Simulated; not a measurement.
# F6KVCs2, PBE: a self-consistent calculation at fixed positions

Program: an electronic-structure code (development build), plane waves with its own PAW datasets. The cell is strained, with displaced atoms. It was generated, and needn't be a real material.

## Input

Lengths are in Å, energies in eV and positions fractional. Keys for the starting density, mixing and convergence are left out.

```yaml
crystal:
  lattice:
    - [-0.049795, 4.560219, 4.549997]
    - [4.581643, -0.058375, 4.558577]
    - [4.542171, 4.529327, -0.018903]
  atoms:
    - { symbol: F, position: [0.786107, 0.216211, 0.207965] }
    - { symbol: F, position: [0.217764, 0.780461, 0.217895] }
    - { symbol: F, position: [0.211464, 0.79147, 0.781956] }
    - { symbol: F, position: [0.790115, 0.217001, 0.779515] }
    - { symbol: F, position: [0.217041, 0.213393, 0.789452] }
    - { symbol: F, position: [0.777798, 0.784762, 0.219967] }
    - { symbol: K, position: [0.502382, 0.499024, 0.495403] }
    - { symbol: V, position: [0.004009, 0.998041, 0.995981] }
    - { symbol: Cs, position: [0.247875, 0.253376, 0.253226] }
    - { symbol: Cs, position: [0.743366, 0.752189, 0.75318] }
kpoints:
  mp_grid: { grid: [4, 4, 4], shift: [0.0, 0.5, 0.5] }
magnetization:
  spin_polarized: false
scf:
  occupations: { method: fermi_dirac }
  lower_state_search: "off"
hamiltonian:
  pseudopotentials: { kind: paw }
  xc: pbe
basis:
  ecutwfc: 420
```

## Result

- Free energy: -20653.4451 eV per cell, -2065.3445 eV per atom (its zero depends on the PAW datasets)
- Energy extrapolated to zero smearing: -20653.2559 eV per cell
- Valence electrons: 82
- k-points at the start of the run: 32
- Spin: not polarised

Electrons near each atom are the smooth valence density's integral over a sphere (radii in Å: F 0.96, K 1.40, V 1.40, Cs 1.40). The spheres may overlap, only waves up to 11 Å⁻¹ are summed, and the values aren't ionic charges.

| Atom | Electrons |
|---|---|
| F 1 | 6.70 |
| F 2 | 6.70 |
| F 3 | 6.71 |
| F 4 | 6.70 |
| F 5 | 6.71 |
| F 6 | 6.70 |
| K 7 | 7.88 |
| V 8 | 12.76 |
| Cs 9 | 6.69 |
| Cs 10 | 6.69 |

Long-wave Fourier components of the smooth valence density, as its integral over the cell times exp(-iG·r), in electrons:

| h k l | d, Å | Re | Im |
|---|---|---|---|
| 0 1 0 | 5.323 | 12.2 | 0.05 |
| 1 0 0 | 5.310 | 12.0 | -0.16 |
| 0 0 1 | 5.263 | 12.0 | 0.07 |
| 1 1 1 | 5.234 | 12.4 | -0.02 |
| 0 1 1 | 4.586 | 20.4 | 0.84 |
| 1 0 1 | 4.573 | 20.1 | 0.54 |
| 1 1 0 | 4.564 | 20.1 | -0.98 |
| 1 -1 0 | 3.270 | 11.9 | 0.02 |
| 0 1 -1 | 3.240 | 11.4 | -1.23 |
| 1 0 -1 | 3.239 | 11.6 | -0.96 |
| 1 2 1 | 3.231 | 11.7 | 0.27 |
| 2 1 1 | 3.221 | 11.3 | 0.55 |
| 1 1 2 | 3.207 | 11.5 | -0.52 |
| 1 -1 -1 | 2.779 | 0.64 | -0.28 |

This state isn't known to be the ground state.
